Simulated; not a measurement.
# Nb6P2, a composed functional +U: a self-consistent calculation at fixed positions

Program: an electronic-structure code (development build), plane waves with its own PAW datasets. The cell is a known structure type with other elements put in, at an estimated volume. It was generated, and needn't be a real material. It carries a charge of -1 e.

## Input

Lengths are in Å, energies in eV and positions fractional. Keys for the starting density, mixing and convergence are left out.

```yaml
crystal:
  lattice:
    - [4.95707, 0.0, 0.0]
    - [0.0, 4.95707, 0.0]
    - [0.0, 0.0, 4.95707]
  atoms:
    - { symbol: Nb, position: [0.25, 0.0, 0.5] }
    - { symbol: Nb, position: [0.5, 0.75, 0.0] }
    - { symbol: Nb, position: [0.75, 0.0, 0.5] }
    - { symbol: Nb, position: [0.5, 0.25, 0.0] }
    - { symbol: Nb, position: [0.0, 0.5, 0.75] }
    - { symbol: Nb, position: [0.0, 0.5, 0.25] }
    - { symbol: P, position: [0.0, 0.0, 0.0] }
    - { symbol: P, position: [0.5, 0.5, 0.5] }
kpoints:
  mp_grid: { grid: [4, 4, 4], shift: [0.0, 0.0, 0.0] }
magnetization:
  spin_polarized: false
scf:
  occupations: { method: fermi_dirac }
  lower_state_search: "off"
hamiltonian:
  pseudopotentials: { kind: paw }
  xc: { exchange: r2scan, correlation: pbe }
  hubbard:
    projectors: all-electron-ortho-atomic
    sites: [{ species: Nb, l: d, u: 1.51, j: 0.99 }]
total_charge: -1
basis:
  ecutwfc: 500
```

## Result

- Free energy: -28877.7108 eV per cell, -3609.7139 eV per atom (its zero depends on the PAW datasets)
- Energy extrapolated to zero smearing: -28877.6537 eV per cell
- Valence electrons: 89
- k-points at the start of the run: 10
- Spin: not polarised

Electrons near each atom are the smooth valence density's integral over a sphere (radii in Å: Nb 1.40, P 1.39). The spheres may overlap, only waves up to 11 Å⁻¹ are summed, and the values aren't ionic charges.

| Atom | Electrons |
|---|---|
| Nb 1 | 11.89 |
| Nb 2 | 11.89 |
| Nb 3 | 11.89 |
| Nb 4 | 11.89 |
| Nb 5 | 11.89 |
| Nb 6 | 11.89 |
| P 7 | 5.00 |
| P 8 | 5.00 |

Eigenvalues of the Hubbard occupation matrices (for one spin):

- Nb 1 4d: 0.41 0.43 0.43 0.50 0.52
- Nb 2 4d: 0.41 0.43 0.43 0.50 0.52
- Nb 3 4d: 0.41 0.43 0.43 0.50 0.52
- Nb 4 4d: 0.41 0.43 0.43 0.50 0.52
- Nb 5 4d: 0.41 0.43 0.43 0.50 0.52
- Nb 6 4d: 0.41 0.43 0.43 0.50 0.52

Long-wave Fourier components of the smooth valence density, as the integral over the cell of the density times exp(-iG·r), in electrons:

| h k l | d, Å | Re | Im |
|---|---|---|---|
| 0 1 1 | 3.505 | -11.4 | 0.00 |
| 0 1 -1 | 3.505 | -11.4 | 0.00 |
| 1 0 1 | 3.505 | -11.4 | 0.00 |
| 1 0 -1 | 3.505 | -11.4 | 0.00 |
| 1 1 0 | 3.505 | -11.4 | 0.00 |
| 1 -1 0 | 3.505 | -11.4 | 0.00 |
| 0 0 2 | 2.478 | 12.9 | 0.00 |
| 0 2 0 | 2.478 | 12.9 | 0.00 |
| 2 0 0 | 2.478 | 12.9 | 0.00 |
| 0 1 2 | 2.217 | 17.7 | 0.00 |
| 0 1 -2 | 2.217 | 17.7 | 0.00 |
| 0 2 1 | 2.217 | -17.7 | 0.00 |
| 0 2 -1 | 2.217 | -17.7 | 0.00 |
| 1 0 2 | 2.217 | -17.7 | 0.00 |

This state isn't known to be the ground state.
